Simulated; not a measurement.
# C4O2H8, r2SCAN: a self-consistent calculation at fixed positions

Program: an electronic-structure code (development build), plane waves with its own PAW datasets. The system is an isolated atom, molecule or cluster in a periodic box.

## Input

Lengths are in Å, energies in eV and positions fractional. Keys for the starting density, mixing and convergence are left out.

```yaml
crystal:
  lattice:
    - [13.338718, 0.0, 0.0]
    - [0.0, 13.038322, 0.0]
    - [0.0, 0.0, 14.861171]
  atoms:
    - { symbol: C, position: [0.439343904, 0.527953217, 0.376819505] }
    - { symbol: C, position: [0.455589863, 0.477517122, 0.465785482] }
    - { symbol: O, position: [0.553242794, 0.462329192, 0.487912859] }
    - { symbol: C, position: [0.557800995, 0.467946937, 0.577038974] }
    - { symbol: C, position: [0.454895298, 0.516988206, 0.611563489] }
    - { symbol: O, position: [0.401463766, 0.531633014, 0.530114602] }
    - { symbol: H, position: [0.4503296, 0.614359604, 0.386358569] }
    - { symbol: H, position: [0.376955525, 0.519161881, 0.345465958] }
    - { symbol: H, position: [0.500008413, 0.511088015, 0.338338319] }
    - { symbol: H, position: [0.409644892, 0.385640396, 0.450178341] }
    - { symbol: H, position: [0.623044475, 0.528266103, 0.596350323] }
    - { symbol: H, position: [0.576496466, 0.400031737, 0.616134839] }
    - { symbol: H, position: [0.480926729, 0.603253931, 0.637064433] }
    - { symbol: H, position: [0.423995874, 0.48679392, 0.661661681] }
kpoints:
  mp_grid: { grid: [1, 1, 1], shift: [0.0, 0.0, 0.0] }
magnetization:
  spin_polarized: false
scf:
  occupations: { method: fermi_dirac }
  lower_state_search: "off"
hamiltonian:
  pseudopotentials: { kind: paw }
  xc: r2scan
basis:
  ecutwfc: 500
```

## Result

- Free energy: -2267.8324 eV per cell, -161.9880 eV per atom (its zero depends on the PAW datasets)
- Energy extrapolated to zero smearing: -2267.8324 eV per cell
- Valence electrons: 36
- k-points at the start of the run: 1
- Spin: not polarised

Electrons near each atom are the smooth valence density's integral over a sphere (radii in Å: C 1.06, O 0.95, H 0.66). The spheres may overlap, only waves up to 11 Å⁻¹ are summed, and the values aren't ionic charges.

| Atom | Electrons |
|---|---|
| C 1 | 4.89 |
| C 2 | 5.04 |
| O 3 | 6.16 |
| C 4 | 4.90 |
| C 5 | 4.77 |
| O 6 | 6.02 |
| H 7 | 0.82 |
| H 8 | 1.06 |
| H 9 | 0.98 |
| H 10 | 0.67 |
| H 11 | 0.78 |
| H 12 | 0.90 |
| H 13 | 0.75 |
| H 14 | 1.11 |

Long-wave Fourier components of the smooth valence density, as its integral over the cell times exp(-iG·r), in electrons:

| h k l | d, Å | Re | Im |
|---|---|---|---|
| 0 0 1 | 14.861 | -30.3 | 1.56 |
| 1 0 0 | 13.339 | -31.9 | -4.68 |
| 0 1 0 | 13.038 | -33.7 | -0.15 |
| 1 0 1 | 9.927 | 25.3 | 2.30 |
| 1 0 -1 | 9.927 | 28.2 | 4.96 |
| 0 1 1 | 9.801 | 28.8 | -0.87 |
| 0 1 -1 | 9.801 | 28.0 | 2.09 |
| 1 1 0 | 9.324 | 31.6 | 4.61 |
| 1 -1 0 | 9.324 | 28.1 | 4.17 |
| 1 1 1 | 7.898 | -25.6 | -2.60 |
| 1 1 -1 | 7.898 | -27.5 | -5.47 |
| 1 -1 1 | 7.898 | -22.1 | -1.68 |
| 1 -1 -1 | 7.898 | -25.3 | -3.80 |
| 0 0 2 | 7.431 | 17.2 | -2.94 |

This state isn't known to be the ground state.
